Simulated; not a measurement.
# Nb5Pd4P4, r2SCAN: a self-consistent calculation at fixed positions

Program: an electronic-structure code (development build), plane waves with its own PAW datasets. The cell is strained, with displaced atoms. It was generated, and needn't be a real material.

## Input

Lengths are in Å, energies in eV and positions fractional. Keys for the starting density, mixing and convergence are left out.

```yaml
crystal:
  lattice:
    - [-0.034133, 0.065646, 3.667972]
    - [4.936437, -4.982286, 1.692625]
    - [5.103132, 5.114848, -1.789339]
  atoms:
    - { symbol: Nb, position: [0.974072, 0.016618, 0.969826] }
    - { symbol: Nb, position: [0.300336, 0.939452, 0.683316] }
    - { symbol: Nb, position: [0.27229, 0.327174, 0.922673] }
    - { symbol: Nb, position: [0.622427, 0.055426, 0.327697] }
    - { symbol: Nb, position: [0.661311, 0.684602, 0.06757] }
    - { symbol: Pd, position: [0.094923, 0.294474, 0.50304] }
    - { symbol: Pd, position: [0.355457, 0.490664, 0.290509] }
    - { symbol: Pd, position: [0.888212, 0.705705, 0.478313] }
    - { symbol: Pd, position: [0.573687, 0.51533, 0.715588] }
    - { symbol: P, position: [0.262409, 0.816938, 0.324323] }
    - { symbol: P, position: [0.122055, 0.697717, 0.824844] }
    - { symbol: P, position: [0.73354, 0.168607, 0.692796] }
    - { symbol: P, position: [0.934833, 0.303315, 0.183876] }
kpoints:
  mp_grid: { grid: [5, 3, 3], shift: [0.0, 0.5, 0.5] }
magnetization:
  spin_polarized: false
scf:
  occupations: { method: fermi_dirac }
  lower_state_search: "off"
hamiltonian:
  pseudopotentials: { kind: paw }
  xc: r2scan
basis:
  ecutwfc: 500
```

## Result

- Free energy: -53805.5274 eV per cell, -4138.8867 eV per atom (its zero depends on the PAW datasets)
- Energy extrapolated to zero smearing: -53805.4380 eV per cell
- Valence electrons: 157
- k-points at the start of the run: 23
- Spin: not polarised

Electrons near each atom are the smooth valence density's integral over a sphere (radii in Å: Nb 1.40, Pd 1.40, P 1.39). The spheres may overlap, only waves up to 11 Å⁻¹ are summed, and the values aren't ionic charges.

| Atom | Electrons |
|---|---|
| Nb 1 | 11.76 |
| Nb 2 | 11.73 |
| Nb 3 | 11.44 |
| Nb 4 | 11.46 |
| Nb 5 | 11.46 |
| Pd 6 | 17.78 |
| Pd 7 | 17.88 |
| Pd 8 | 17.88 |
| Pd 9 | 17.85 |
| P 10 | 5.46 |
| P 11 | 5.58 |
| P 12 | 5.49 |
| P 13 | 5.31 |

Long-wave Fourier components of the smooth valence density, as its integral over the cell times exp(-iG·r), in electrons:

| h k l | d, Å | Re | Im |
|---|---|---|---|
| 0 0 1 | 7.236 | -18.7 | 1.45 |
| 0 1 0 | 7.045 | -18.2 | 0.33 |
| 0 1 -1 | 5.077 | 5.67 | -2.92 |
| 0 1 1 | 5.018 | 8.53 | 1.80 |
| 0 0 2 | 3.618 | 3.59 | 8.93 |
| 0 2 0 | 3.522 | 7.00 | -1.71 |
| 1 0 0 | 3.489 | -1.10 | -6.01 |
| 1 0 -1 | 3.465 | -9.36 | 0.90 |
| 1 1 0 | 3.421 | -3.06 | 0.44 |
| 1 1 -1 | 3.408 | -5.60 | -10.9 |
| 0 1 -2 | 3.234 | 3.09 | -2.00 |
| 0 1 2 | 3.203 | 15.5 | 0.23 |
| 0 2 -1 | 3.182 | 14.1 | -3.81 |
| 0 2 1 | 3.152 | 3.37 | 1.78 |

This state isn't known to be the ground state.
